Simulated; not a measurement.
# La3Na3Au3, PBE0: a self-consistent calculation at fixed positions

Program: an electronic-structure code (development build), plane waves with its own PAW datasets. The cell is a known structure type with other elements put in, at an estimated volume. It was generated, and needn't be a real material.

## Input

Lengths are in Å, energies in eV and positions fractional. Keys for the starting density, mixing and convergence are left out.

```yaml
crystal:
  lattice:
    - [7.975129, 0.0, 0.0]
    - [-3.987564, 6.906665, 0.0]
    - [0.0, 0.0, 4.351567]
  atoms:
    - { symbol: La, position: [0.58449, 0.0, 0.0] }
    - { symbol: La, position: [0.41551, 0.41551, 0.0] }
    - { symbol: La, position: [0.0, 0.58449, 0.0] }
    - { symbol: Na, position: [0.239, 0.0, 0.5] }
    - { symbol: Na, position: [0.761, 0.761, 0.5] }
    - { symbol: Na, position: [0.0, 0.239, 0.5] }
    - { symbol: Au, position: [0.3333, 0.6667, 0.5] }
    - { symbol: Au, position: [0.6667, 0.3333, 0.5] }
    - { symbol: Au, position: [0.0, 0.0, 0.0] }
kpoints:
  mp_grid: { grid: [2, 2, 3], shift: [0, 0, 0] }
magnetization:
  spin_polarized: false
scf:
  occupations: { method: cold, width: 0.2784 }
hamiltonian:
  pseudopotentials: { kind: paw }
  xc: pbe0
basis:
  ecutwfc: 420
```

## Result

The hybrid ran on the mesh above. Its free energy and density were then corrected to a 3×3×4 mesh, by adding the change that a PBE run showed between the two meshes.

- Free energy: -62671.9703 eV per cell, -6963.5523 eV per atom (its zero depends on the PAW datasets)
- Valence electrons: 117
- k-points at the start of the run: 6
- Spin: not polarised

Electrons near each atom are the smooth valence density's integral over a sphere (radii in Å: La 1.40, Na 1.40, Au 1.40). The spheres may overlap, only waves up to 11 Å⁻¹ are summed, and the values aren't ionic charges.

| Atom | Electrons |
|---|---|
| La 1 | 8.08 |
| La 2 | 8.09 |
| La 3 | 8.08 |
| Na 4 | 8.45 |
| Na 5 | 8.45 |
| Na 6 | 8.45 |
| Au 7 | 17.88 |
| Au 8 | 17.88 |
| Au 9 | 17.87 |

Long-wave Fourier components of the smooth valence density, as its integral over the cell times exp(-iG·r), in electrons:

| h k l | d, Å | Re | Im |
|---|---|---|---|
| 0 1 0 | 6.907 | 3.14 | 0.01 |
| 1 0 0 | 6.907 | 3.14 | 0.01 |
| 1 -1 0 | 6.907 | 3.12 | 0.00 |
| 0 0 1 | 4.352 | -18.5 | 0.00 |
| 1 1 0 | 3.988 | 29.7 | -2.82 |
| 2 -1 0 | 3.988 | 29.7 | 2.82 |
| 1 -2 0 | 3.988 | 29.7 | -2.82 |
| 0 1 1 | 3.682 | 15.4 | -0.02 |
| 0 1 -1 | 3.682 | 15.4 | -0.02 |
| 1 0 1 | 3.682 | 15.4 | -0.02 |
| 1 0 -1 | 3.682 | 15.4 | -0.02 |
| 1 -1 1 | 3.682 | 15.4 | 0.00 |
| 1 -1 -1 | 3.682 | 15.4 | 0.00 |
| 0 2 0 | 3.453 | 2.63 | -0.03 |

This state isn't known to be the ground state.
